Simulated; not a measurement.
# NiHg, r2SCAN: a self-consistent calculation at fixed positions

Program: an electronic-structure code (development build), plane waves with its own PAW datasets. The cell is strained, with displaced atoms. It was generated, and needn't be a real material.

## Input

Lengths are in Å, energies in eV and positions fractional. Keys for the starting density, mixing and convergence are left out.

```yaml
crystal:
  lattice:
    - [2.938421, 0.062025, -0.022664]
    - [0.062025, 2.95008, 0.03091]
    - [-0.023841, 0.032515, 3.098128]
  atoms:
    - { symbol: Ni, position: [0.519677, 0.50107, 0.534184] }
    - { symbol: Hg, position: [0.005468, 0.97245, 0.972824] }
kpoints:
  mp_grid: { grid: [6, 6, 6], shift: [0.0, 0.0, 0.0] }
magnetization:
  spin_polarized: false
scf:
  occupations: { method: tetrahedron }
  lower_state_search: "off"
hamiltonian:
  pseudopotentials: { kind: paw }
  xc: r2scan
basis:
  ecutwfc: 500
```

## Result

- Free energy: -19672.2725 eV per cell, -9836.1362 eV per atom (its zero depends on the PAW datasets)
- Valence electrons: 38
- k-points at the start of the run: 112
- Spin: not polarised

Electrons near each atom are the smooth valence density's integral over a sphere (radii in Å: Ni 1.38, Hg 1.40). The spheres may overlap, only waves up to 11 Å⁻¹ are summed, and the values aren't ionic charges.

| Atom | Electrons |
|---|---|
| Ni 1 | 17.97 |
| Hg 2 | 19.06 |

Long-wave Fourier components of the smooth valence density, as its integral over the cell times exp(-iG·r), in electrons:

| h k l | d, Å | Re | Im |
|---|---|---|---|
| 0 0 1 | 3.097 | -0.94 | 5.17 |
| 0 1 0 | 2.948 | -1.44 | 2.22 |
| 1 0 0 | 2.936 | -1.17 | 1.25 |
| 0 1 1 | 2.159 | 19.1 | 0.46 |
| 1 0 -1 | 2.148 | 19.5 | -0.73 |
| 1 1 0 | 2.126 | 19.4 | -0.27 |
| 1 0 1 | 2.114 | 18.7 | -2.52 |
| 0 1 -1 | 2.113 | 19.2 | 2.30 |
| 1 -1 0 | 2.038 | 18.4 | -2.89 |
| 1 1 1 | 1.756 | -2.97 | 5.06 |
| 1 1 -1 | 1.750 | -3.21 | -0.99 |
| 1 -1 -1 | 1.723 | -3.66 | -3.09 |
| 1 -1 1 | 1.682 | -2.86 | 2.72 |
| 0 0 2 | 1.549 | 11.8 | -1.86 |

This state isn't known to be the ground state.
